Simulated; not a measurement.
# NbO6TbBa2, PBE +U: a self-consistent calculation at fixed positions

Program: an electronic-structure code (development build), plane waves with its own PAW datasets. The cell is a known structure type with other elements put in, then strained and with its atoms displaced. It was generated, and needn't be a real material.

## Input

Lengths are in Å, energies in eV and positions fractional. Keys for the starting density, mixing and convergence are left out.

```yaml
crystal:
  lattice:
    - [0.034298, 5.87719, -0.012872]
    - [5.970381, 0.034298, -0.009074]
    - [3.008783, 2.964885, -4.245164]
  atoms:
    - { symbol: Nb, position: [0.494658, 0.467561, 0.003795], spin: 1.0 }
    - { symbol: O, position: [0.245906, 0.238503, 0.503153] }
    - { symbol: O, position: [0.760525, 0.702754, 0.540577] }
    - { symbol: Tb, position: [0.004911, 0.017056, 0.024831], spin: -6.0 }
    - { symbol: O, position: [0.30926, 0.243835, 0.952916] }
    - { symbol: O, position: [0.208589, 0.697756, 0.02198] }
    - { symbol: O, position: [0.724358, 0.797254, 0.974051] }
    - { symbol: O, position: [0.792609, 0.289563, 0.984136] }
    - { symbol: Ba, position: [0.762901, 0.262995, 0.47808] }
    - { symbol: Ba, position: [0.221575, 0.773368, 0.489753] }
kpoints:
  mp_grid: { grid: [4, 4, 4], shift: [0.5, 0.5, 0.0] }
magnetization:
  spin_polarized: true
scf:
  occupations: { method: fermi_dirac }
hamiltonian:
  pseudopotentials: { kind: paw }
  xc: pbe
  hubbard:
    sites: [{ species: Tb, l: f, u_eff: 6.16 }]
    projectors: all-electron-ortho-atomic
basis:
  ecutwfc: 420
```

## Result

- Free energy: -29812.6220 eV per cell, -2981.2622 eV per atom (its zero depends on the PAW datasets)
- Energy extrapolated to zero smearing: -29812.6220 eV per cell
- Valence electrons: 88
- k-points at the start of the run: 32
- Spin: collinear
- Total spin moment of the cell: about -6.0 μB

Electrons near each atom are the smooth valence density's integral over a sphere (radii in Å: Nb 1.40, O 0.95, Tb 1.40, Ba 1.40). The spheres may overlap, only waves up to 11 Å⁻¹ are summed, and the values aren't ionic charges. The spin moments are the program's own, from other spheres that don't overlap.

| Atom | Electrons | Spin moment, μB |
|---|---|---|
| Nb 1 | 11.64 | -0.01 |
| O 2 | 5.66 | 0.00 |
| O 3 | 5.75 | 0.01 |
| Tb 4 | 17.40 | -5.74 |
| O 5 | 5.83 | 0.01 |
| O 6 | 5.66 | 0.00 |
| O 7 | 5.61 | 0.00 |
| O 8 | 5.77 | 0.00 |
| Ba 9 | 7.42 | 0.00 |
| Ba 10 | 7.41 | 0.00 |

Eigenvalues of the Hubbard occupation matrices (spin up; spin down):

- Tb 4 4f: 0.01 0.01 0.01 0.02 0.02 0.02 1.00; 1.00 1.00 1.00 1.00 1.00 1.00 1.00

Long-wave Fourier components of the smooth valence density, as its integral over the cell times exp(-iG·r), in electrons:

| h k l | d, Å | Re | Im |
|---|---|---|---|
| 0 1 1 | 4.886 | 4.97 | -5.21 |
| 0 1 0 | 4.872 | 3.57 | -4.05 |
| 1 0 1 | 4.838 | 1.77 | -3.02 |
| 1 0 0 | 4.818 | 7.70 | -0.37 |
| 0 0 1 | 4.234 | 22.4 | 0.11 |
| 1 1 1 | 4.213 | 20.8 | -2.14 |
| 1 -1 0 | 4.164 | 21.3 | -3.58 |
| 1 1 2 | 2.994 | 14.5 | -3.92 |
| 0 2 1 | 2.985 | 15.9 | -0.73 |
| 1 1 0 | 2.979 | 14.5 | 0.42 |
| 1 -1 1 | 2.970 | 15.4 | 5.20 |
| 1 -1 -1 | 2.967 | 14.0 | 1.34 |
| 2 0 1 | 2.938 | 16.3 | -2.39 |
| 0 1 2 | 2.555 | 7.19 | -4.35 |

This state isn't known to be the ground state. An open f shell has many self-consistent states, and a run often ends in a higher one.
